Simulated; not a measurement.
# C2Na2, a composed functional: a self-consistent calculation at fixed positions

Program: an electronic-structure code (development build), plane waves with its own PAW datasets. The cell is a known structure type with other elements put in, at an estimated volume. It was generated, and needn't be a real material.

## Input

Lengths are in Å, energies in eV and positions fractional. Keys for the starting density, mixing and convergence are left out.

```yaml
crystal:
  lattice:
    - [0.0, 3.659976, 0.0]
    - [3.486106, -1.829988, 0.0]
    - [2.373725, 1.829988, -6.885276]
  atoms:
    - { symbol: C, position: [0.5, 0.75, 0.75] }
    - { symbol: C, position: [0.5, 0.25, 0.25] }
    - { symbol: Na, position: [0.0, 0.0, 0.0] }
    - { symbol: Na, position: [0.0, 0.5, 0.5] }
kpoints:
  mp_grid: { grid: [6, 6, 3], shift: [0.0, 0.0, 0.0] }
magnetization:
  spin_polarized: false
scf:
  occupations: { method: fermi_dirac }
  lower_state_search: "off"
hamiltonian:
  pseudopotentials: { kind: paw }
  xc: { exchange: b88, correlation: lyp }
basis:
  ecutwfc: 420
```

## Result

- Free energy: -3472.7433 eV per cell, -868.1858 eV per atom (its zero depends on the PAW datasets)
- Energy extrapolated to zero smearing: -3472.6498 eV per cell
- Valence electrons: 26
- k-points at the start of the run: 56
- Spin: not polarised

Electrons near each atom are the smooth valence density's integral over a sphere (radii in Å: C 1.06, Na 1.40). The spheres may overlap, only waves up to 11 Å⁻¹ are summed, and the values aren't ionic charges.

| Atom | Electrons |
|---|---|
| C 1 | 3.06 |
| C 2 | 3.06 |
| Na 3 | 8.25 |
| Na 4 | 8.25 |

Long-wave Fourier components of the smooth valence density, as its integral over the cell times exp(-iG·r), in electrons:

| h k l | d, Å | Re | Im |
|---|---|---|---|
| 0 0 2 | 3.443 | 8.87 | 0.00 |
| 0 1 1 | 3.442 | 8.86 | 0.00 |
| 1 0 0 | 3.013 | 8.88 | 0.00 |
| 1 -1 1 | 3.013 | 8.88 | 0.00 |
| 1 0 2 | 2.845 | 17.2 | 0.00 |
| 1 -1 -1 | 2.845 | 17.2 | 0.00 |
| 0 1 -1 | 2.655 | 16.2 | 0.00 |
| 0 1 3 | 2.260 | 14.3 | 0.00 |
| 1 0 -2 | 1.941 | 12.4 | 0.00 |
| 1 -1 3 | 1.941 | 12.4 | 0.00 |
| 1 1 1 | 1.941 | 12.4 | 0.00 |
| 1 -2 0 | 1.941 | 12.4 | 0.00 |
| 2 -1 1 | 1.830 | 11.7 | 0.00 |
| 1 0 4 | 1.808 | 8.25 | 0.00 |

This state isn't known to be the ground state.
